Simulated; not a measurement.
# O6WSr2Pd, r2SCAN: a self-consistent calculation at fixed positions

Program: an electronic-structure code (development build), plane waves with its own PAW datasets. The cell is a known structure type with other elements put in, then strained and with its atoms displaced. It was generated, and needn't be a real material.

## Input

Lengths are in Å, energies in eV and positions fractional. Keys for the starting density, mixing and convergence are left out.

```yaml
crystal:
  lattice:
    - [-0.07508, 5.552068, -0.004394]
    - [5.537264, -0.07508, -0.095768]
    - [2.799278, 2.741623, -3.997876]
  atoms:
    - { symbol: O, position: [0.231628, 0.29739, 0.979265] }
    - { symbol: O, position: [0.330462, 0.821786, 0.961836] }
    - { symbol: O, position: [0.742643, 0.696431, 0.040809] }
    - { symbol: O, position: [0.696494, 0.232937, 0.019407] }
    - { symbol: O, position: [0.263146, 0.290853, 0.453302] }
    - { symbol: O, position: [0.772944, 0.750739, 0.500219] }
    - { symbol: W, position: [0.486711, 0.493032, 0.007804] }
    - { symbol: Sr, position: [0.722107, 0.195733, 0.551094] }
    - { symbol: Sr, position: [0.247893, 0.760179, 0.50591] }
    - { symbol: Pd, position: [0.979117, 0.028896, 0.97981] }
kpoints:
  mp_grid: { grid: [4, 4, 5], shift: [0.0, 0.5, 0.0] }
magnetization:
  spin_polarized: false
scf:
  occupations: { method: fermi_dirac, width: 0.0169 }
  lower_state_search: "off"
hamiltonian:
  pseudopotentials: { kind: paw }
  xc: r2scan
total_charge: 2
basis:
  ecutwfc: 500
```

## Result

- Free energy: -27935.3930 eV per cell, -2793.5393 eV per atom (its zero depends on the PAW datasets)
- Energy extrapolated to zero smearing: -27935.3930 eV per cell
- Valence electrons: 86
- k-points at the start of the run: 40
- Spin: not polarised

Electrons near each atom are the smooth valence density's integral over a sphere (radii in Å: O 0.95, W 1.40, Sr 1.40, Pd 1.40). The spheres may overlap, only waves up to 11 Å⁻¹ are summed, and the values aren't ionic charges.

| Atom | Electrons |
|---|---|
| O 1 | 5.74 |
| O 2 | 5.69 |
| O 3 | 5.71 |
| O 4 | 5.78 |
| O 5 | 5.81 |
| O 6 | 5.64 |
| W 7 | 13.55 |
| Sr 8 | 8.15 |
| Sr 9 | 7.98 |
| Pd 10 | 17.37 |

Long-wave Fourier components of the smooth valence density, as its integral over the cell times exp(-iG·r), in electrons:

| h k l | d, Å | Re | Im |
|---|---|---|---|
| 0 1 1 | 4.606 | 3.08 | -0.71 |
| 1 0 1 | 4.545 | 1.09 | 3.31 |
| 1 0 0 | 4.535 | -0.42 | 1.35 |
| 0 1 0 | 4.459 | 5.11 | -2.95 |
| 1 -1 0 | 3.973 | 19.3 | 4.92 |
| 0 0 1 | 3.946 | 20.5 | 1.88 |
| 1 1 1 | 3.867 | 18.8 | -2.03 |
| 1 -1 -1 | 2.833 | 17.5 | 5.70 |
| 1 1 2 | 2.798 | 16.6 | -0.01 |
| 2 0 1 | 2.775 | 18.1 | 4.18 |
| 1 -1 1 | 2.768 | 14.8 | 0.10 |
| 0 2 1 | 2.767 | 18.0 | 0.00 |
| 1 1 0 | 2.727 | 14.5 | 1.69 |
| 0 1 2 | 2.408 | 4.59 | 1.26 |

This state isn't known to be the ground state.
